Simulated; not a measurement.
# Ru4Na4O8, PBE: a self-consistent calculation at fixed positions

Program: an electronic-structure code (development build), plane waves with its own PAW datasets. The cell is strained, with displaced atoms. It was generated, and needn't be a real material.

## Input

Lengths are in Å, energies in eV and positions fractional. Keys for the starting density, mixing and convergence are left out.

```yaml
crystal:
  lattice:
    - [4.507877, 2.569412, -0.199098]
    - [-2.930163, 5.008768, 0.131874]
    - [1.261262, 0.855798, 5.364372]
  atoms:
    - { symbol: Ru, position: [0.001951, 0.250478, 0.505725] }
    - { symbol: Ru, position: [0.995778, 0.753173, 0.508168] }
    - { symbol: Ru, position: [0.492683, 0.500703, 0.497104] }
    - { symbol: Ru, position: [0.494688, 0.00395, 0.493251] }
    - { symbol: Na, position: [0.004152, 0.999111, 0.998388] }
    - { symbol: Na, position: [0.999799, 0.495195, 0.998096] }
    - { symbol: Na, position: [0.499412, 0.746003, 0.007407] }
    - { symbol: Na, position: [0.50502, 0.253386, 0.992271] }
    - { symbol: O, position: [0.270299, 0.753358, 0.701231] }
    - { symbol: O, position: [0.265273, 0.249929, 0.703154] }
    - { symbol: O, position: [0.761505, 0.001873, 0.706246] }
    - { symbol: O, position: [0.765025, 0.500173, 0.70693] }
    - { symbol: O, position: [0.237243, 0.504965, 0.294006] }
    - { symbol: O, position: [0.228204, 0.999794, 0.290832] }
    - { symbol: O, position: [0.73225, 0.744877, 0.297166] }
    - { symbol: O, position: [0.739565, 0.255219, 0.29135] }
kpoints:
  mp_grid: { grid: [4, 3, 4], shift: [0.5, 0.0, 0.0] }
magnetization:
  spin_polarized: false
scf:
  occupations: { method: fermi_dirac }
  lower_state_search: "off"
hamiltonian:
  pseudopotentials: { kind: paw }
  xc: pbe
basis:
  ecutwfc: 420
```

## Result

- Free energy: -33995.8311 eV per cell, -2124.7394 eV per atom (its zero depends on the PAW datasets)
- Energy extrapolated to zero smearing: -33995.5908 eV per cell
- Valence electrons: 148
- k-points at the start of the run: 24
- Spin: not polarised

Electrons near each atom are the smooth valence density's integral over a sphere (radii in Å: Ru 1.40, Na 1.40, O 0.95). The spheres may overlap, only waves up to 11 Å⁻¹ are summed, and the values aren't ionic charges.

| Atom | Electrons |
|---|---|
| Ru 1 | 15.77 |
| Ru 2 | 15.77 |
| Ru 3 | 15.84 |
| Ru 4 | 15.73 |
| Na 5 | 8.59 |
| Na 6 | 8.59 |
| Na 7 | 8.60 |
| Na 8 | 8.59 |
| O 9 | 5.78 |
| O 10 | 5.79 |
| O 11 | 5.75 |
| O 12 | 5.76 |
| O 13 | 5.77 |
| O 14 | 5.76 |
| O 15 | 5.76 |
| O 16 | 5.75 |

Long-wave Fourier components of the smooth valence density, as the integral over the cell of the density times exp(-iG·r), in electrons:

| h k l | d, Å | Re | Im |
|---|---|---|---|
| 0 1 0 | 5.798 | -0.38 | -0.36 |
| 0 0 1 | 5.415 | -33.9 | 0.45 |
| 1 0 0 | 5.045 | -0.07 | -0.76 |
| 1 0 1 | 4.222 | -0.09 | 2.41 |
| 0 1 1 | 4.048 | 0.29 | -0.10 |
| 0 1 -1 | 3.873 | -1.07 | -0.30 |
| 1 -1 0 | 3.849 | 0.68 | -0.13 |
| 1 1 0 | 3.765 | 0.75 | -0.79 |
| 1 1 1 | 3.439 | -0.24 | -0.98 |
| 1 -1 1 | 3.387 | 0.05 | -0.02 |
| 1 0 -1 | 3.321 | 0.23 | -0.41 |
| 1 -1 -1 | 2.935 | -1.18 | -0.12 |
| 0 2 0 | 2.899 | 0.02 | 0.12 |
| 1 1 -1 | 2.831 | 1.72 | -0.23 |

This state isn't known to be the ground state.
